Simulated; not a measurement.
# Co4Ti, PBE0: a self-consistent calculation at fixed positions

Program: an electronic-structure code (development build), plane waves with its own PAW datasets. The cell is a known structure type with other elements put in, at an estimated volume. It was generated, and needn't be a real material.

## Input

Lengths are in Å, energies in eV and positions fractional. Keys for the starting density, mixing and convergence are left out.

```yaml
crystal:
  lattice:
    - [0.0, 0.0, 3.565245]
    - [2.874874, -2.874874, 1.782622]
    - [2.874874, 2.874874, -1.782622]
  atoms:
    - { symbol: Co, position: [0.4, 0.8, 0.6] }
    - { symbol: Co, position: [0.2, 0.4, 0.8] }
    - { symbol: Co, position: [0.6, 0.2, 0.4] }
    - { symbol: Co, position: [0.8, 0.6, 0.2] }
    - { symbol: Ti, position: [0.0, 0.0, 0.0] }
kpoints:
  mp_grid: { grid: [4, 3, 3], shift: [0, 0, 0] }
magnetization:
  spin_polarized: false
scf:
  occupations: { method: fermi_dirac }
hamiltonian:
  pseudopotentials: { kind: paw }
  xc: pbe0
basis:
  ecutwfc: 420
```

## Result

The hybrid ran on the mesh above. Its free energy and density were then corrected to a 6×5×5 mesh, by adding the change that a PBE run showed between the two meshes.

- Free energy: -22992.9805 eV per cell, -4598.5961 eV per atom (its zero depends on the PAW datasets)
- Valence electrons: 80
- k-points at the start of the run: 19
- Spin: not polarised

Electrons near each atom are the smooth valence density's integral over a sphere (radii in Å: Co 1.39, Ti 1.40). The spheres may overlap, only waves up to 11 Å⁻¹ are summed, and the values aren't ionic charges.

| Atom | Electrons |
|---|---|
| Co 1 | 17.01 |
| Co 2 | 17.01 |
| Co 3 | 17.01 |
| Co 4 | 17.01 |
| Ti 5 | 11.25 |

Long-wave Fourier components of the smooth valence density, as its integral over the cell times exp(-iG·r), in electrons:

| h k l | d, Å | Re | Im |
|---|---|---|---|
| 0 0 1 | 4.066 | -5.44 | 0.00 |
| 0 1 0 | 4.066 | -5.44 | 0.00 |
| 1 0 -1 | 3.030 | -5.43 | 0.00 |
| 1 1 0 | 3.030 | -5.43 | 0.00 |
| 1 1 -1 | 3.030 | -5.43 | 0.00 |
| 1 0 0 | 3.030 | -5.44 | 0.00 |
| 0 1 1 | 2.875 | -5.46 | 0.00 |
| 0 1 -1 | 2.875 | -5.46 | 0.00 |
| 1 1 -2 | 2.086 | 44.5 | 0.00 |
| 1 2 -1 | 2.086 | -4.97 | 0.00 |
| 1 0 1 | 2.086 | 44.5 | 0.00 |
| 1 0 -2 | 2.086 | -4.98 | 0.00 |
| 1 1 1 | 2.086 | -4.98 | 0.00 |
| 1 2 0 | 2.086 | 44.5 | 0.00 |

This state isn't known to be the ground state.
